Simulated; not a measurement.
# Cd8C8N16, PBE: a self-consistent calculation at fixed positions

Program: an electronic-structure code (development build), plane waves with its own PAW datasets. The cell is disordered. It was generated, and needn't be a real material.

## Input

Lengths are in Å, energies in eV and positions fractional. Keys for the starting density, mixing and convergence are left out.

```yaml
crystal:
  lattice:
    - [8.293291, -2.015595, -0.047585]
    - [1.427437, 6.397486, 1.117477]
    - [-1.563404, -4.105103, 7.858091]
  atoms:
    - { symbol: Cd, position: [0.109499, 0.346914, 0.55666] }
    - { symbol: Cd, position: [0.595674, 0.839483, 0.794163] }
    - { symbol: Cd, position: [0.961366, 0.77213, 0.767016] }
    - { symbol: Cd, position: [0.400373, 0.445882, 0.815482] }
    - { symbol: Cd, position: [0.014174, 0.292557, 0.081858] }
    - { symbol: Cd, position: [0.302482, 0.971315, 0.624327] }
    - { symbol: Cd, position: [0.734797, 0.566827, 0.998348] }
    - { symbol: Cd, position: [0.844201, 0.659298, 0.355613] }
    - { symbol: C, position: [0.300642, 0.046083, 0.136487] }
    - { symbol: C, position: [0.265146, 0.511125, 0.210717] }
    - { symbol: C, position: [0.530583, 0.214394, 0.205113] }
    - { symbol: C, position: [0.512957, 0.538716, 0.189973] }
    - { symbol: C, position: [0.45617, 0.364655, 0.516462] }
    - { symbol: C, position: [0.234625, 0.782821, 0.928453] }
    - { symbol: C, position: [0.556493, 0.83803, 0.406594] }
    - { symbol: C, position: [0.916312, 0.912794, 0.078965] }
    - { symbol: "N", position: [0.315516, 0.108583, 0.382199] }
    - { symbol: "N", position: [0.815534, 0.134487, 0.841638] }
    - { symbol: "N", position: [0.652264, 0.235474, 0.702044] }
    - { symbol: "N", position: [0.316875, 0.25683, 0.009536] }
    - { symbol: "N", position: [0.139756, 0.758793, 0.362616] }
    - { symbol: "N", position: [0.079173, 0.179562, 0.784559] }
    - { symbol: "N", position: [0.362339, 0.808511, 0.237076] }
    - { symbol: "N", position: [0.790266, 0.239151, 0.253802] }
    - { symbol: "N", position: [0.614258, 0.591716, 0.502754] }
    - { symbol: "N", position: [0.898054, 0.060666, 0.38148] }
    - { symbol: "N", position: [0.891282, 0.045914, 0.611764] }
    - { symbol: "N", position: [0.102453, 0.993139, 0.256611] }
    - { symbol: "N", position: [0.098966, 0.682069, 0.087166] }
    - { symbol: "N", position: [0.299826, 0.573229, 0.452256] }
    - { symbol: "N", position: [0.896526, 0.375214, 0.759047] }
    - { symbol: "N", position: [0.55809, 0.231106, 0.974693] }
kpoints:
  mp_grid: { grid: [2, 3, 2], shift: [0.5, 0.5, 0.0] }
magnetization:
  spin_polarized: false
scf:
  occupations: { method: fermi_dirac }
  lower_state_search: "off"
hamiltonian:
  pseudopotentials: { kind: paw }
  xc: pbe
basis:
  ecutwfc: 420
```

## Result

- Free energy: -74091.5091 eV per cell, -2315.3597 eV per atom (its zero depends on the PAW datasets)
- Energy extrapolated to zero smearing: -74091.1779 eV per cell
- Valence electrons: 272
- k-points at the start of the run: 6
- Spin: not polarised

Electrons near each atom are the smooth valence density's integral over a sphere (radii in Å: Cd 1.40, C 1.06, N 1.02). The spheres may overlap, only waves up to 11 Å⁻¹ are summed, and the values aren't ionic charges.

| Atom | Electrons |
|---|---|
| Cd 1 | 18.50 |
| Cd 2 | 18.51 |
| Cd 3 | 18.52 |
| Cd 4 | 18.55 |
| Cd 5 | 18.50 |
| Cd 6 | 18.50 |
| Cd 7 | 18.55 |
| Cd 8 | 18.48 |
| C 9 | 3.06 |
| C 10 | 3.10 |
| C 11 | 2.96 |
| C 12 | 3.05 |
| C 13 | 3.03 |
| C 14 | 3.06 |
| C 15 | 2.98 |
| C 16 | 3.05 |
| N 17 | 4.31 |
| N 18 | 4.29 |
| N 19 | 4.18 |
| N 20 | 4.28 |
| N 21 | 4.27 |
| N 22 | 4.28 |
| N 23 | 4.26 |
| N 24 | 4.21 |
| N 25 | 4.27 |
| N 26 | 4.22 |
| N 27 | 4.20 |
| N 28 | 4.25 |
| N 29 | 4.24 |
| N 30 | 4.29 |
| N 31 | 4.25 |
| N 32 | 4.28 |

Long-wave Fourier components of the smooth valence density, as the integral over the cell of the density times exp(-iG·r), in electrons:

| h k l | d, Å | Re | Im |
|---|---|---|---|
| 1 0 0 | 8.508 | 21.1 | -2.55 |
| 0 0 1 | 8.475 | 5.83 | 28.2 |
| 0 1 0 | 6.272 | -16.3 | 5.72 |
| 1 0 -1 | 6.249 | -7.28 | 39.7 |
| 0 1 -1 | 6.100 | -14.2 | -18.2 |
| 1 0 1 | 5.787 | -2.22 | 5.57 |
| 1 -1 0 | 5.158 | 26.0 | -6.42 |
| 1 1 -1 | 4.987 | 23.8 | 3.21 |
| 1 1 0 | 4.946 | -23.3 | -21.4 |
| 1 -1 1 | 4.928 | -6.47 | 8.71 |
| 0 1 1 | 4.394 | -19.9 | 2.22 |
| 2 0 0 | 4.254 | 6.40 | 16.2 |
| 0 0 2 | 4.238 | -14.2 | 4.33 |
| 0 1 -2 | 4.219 | 11.1 | -12.7 |

This state isn't known to be the ground state.
